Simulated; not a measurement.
# O4Cr2Li2, PBE with spin-orbit coupling: a self-consistent calculation at fixed positions

Program: an electronic-structure code (development build), plane waves with its own PAW datasets. The cell is a known structure type with other elements put in, at an estimated volume. It was generated, and needn't be a real material.

## Input

Lengths are in Å, energies in eV and positions fractional. Keys for the starting density, mixing and convergence are left out.

```yaml
crystal:
  lattice:
    - [0.0, 4.914174, 0.0]
    - [-1.418603, 0.819029, 4.721286]
    - [1.418603, 0.819029, 4.721286]
  atoms:
    - { symbol: O, position: [0.3866, 0.8402, 0.8402] }
    - { symbol: O, position: [0.8866, 0.3402, 0.3402] }
    - { symbol: O, position: [0.1134, 0.6598, 0.6598] }
    - { symbol: O, position: [0.6134, 0.1598, 0.1598] }
    - { symbol: Cr, position: [0.0, 0.0, 0.0], spin: 3, spin_axis: [0.28387, 0.16389, 0.94475] }
    - { symbol: Cr, position: [0.5, 0.5, 0.5], spin: -3, spin_axis: [0.28387, 0.16389, 0.94475] }
    - { symbol: Li, position: [0.25, 0.25, 0.25] }
    - { symbol: Li, position: [0.75, 0.75, 0.75] }
kpoints:
  mp_grid: { grid: [4, 7, 7], shift: [0.0, 0.5, 0.5] }
magnetization:
  noncollinear: true
  spin_orbit: true
scf:
  occupations: { method: fermi_dirac }
hamiltonian:
  pseudopotentials: { kind: paw_fr }
  xc: pbe
basis:
  ecutwfc: 420
```

## Result

- Free energy: -9435.5188 eV per cell, -1179.4399 eV per atom (its zero depends on the PAW datasets)
- Energy extrapolated to zero smearing: -9435.5154 eV per cell
- Valence electrons: 58
- k-points at the start of the run: 99
- Spin: spinor wavefunctions
- Total spin moment of the cell: about (0.0, 0.0, 0.0) μB

Electrons near each atom are the smooth valence density's integral over a sphere (radii in Å: O 0.95, Cr 1.40, Li 1.40). The spheres may overlap, only waves up to 11 Å⁻¹ are summed, and the values aren't ionic charges. The spin moments are the program's own, under a smooth weight round each atom that overlaps its neighbours', so an atom can show some of a neighbour's spin and they needn't add up to the total.

| Atom | Electrons | Spin moment (x, y, z), μB |
|---|---|---|
| O 1 | 5.62 | 0.00, -0.04, 0.00 |
| O 2 | 5.62 | 0.00, 0.04, 0.00 |
| O 3 | 5.62 | 0.00, 0.04, 0.00 |
| O 4 | 5.62 | 0.00, -0.04, 0.00 |
| Cr 5 | 13.23 | 0.16, 2.43, -0.06 |
| Cr 6 | 13.23 | -0.16, -2.43, 0.06 |
| Li 7 | 5.57 | 0.00, 0.00, 0.00 |
| Li 8 | 5.57 | 0.00, 0.00, 0.00 |

Long-wave Fourier components of the smooth valence density, as its integral over the cell times exp(-iG·r), in electrons:

| h k l | d, Å | Re | Im |
|---|---|---|---|
| 0 1 1 | 4.721 | 9.14 | 0.00 |
| 1 0 1 | 2.421 | 14.6 | 0.00 |
| 1 1 0 | 2.421 | 14.6 | 0.00 |
| 2 0 0 | 2.421 | 14.6 | 0.00 |
| 0 2 2 | 2.361 | 9.48 | 0.00 |
| 1 0 -1 | 2.321 | 4.85 | 0.00 |
| 1 -1 0 | 2.321 | 4.85 | 0.00 |
| 2 1 1 | 2.321 | 4.84 | 0.00 |
| 1 1 2 | 2.019 | 26.6 | 0.00 |
| 1 2 1 | 2.019 | 26.6 | 0.00 |
| 2 -1 -1 | 2.019 | 26.5 | 0.00 |
| 1 -2 -1 | 1.856 | 16.5 | 0.00 |
| 1 -1 -2 | 1.856 | 16.5 | 0.00 |
| 2 2 2 | 1.856 | 16.5 | 0.00 |

This state isn't known to be the ground state.
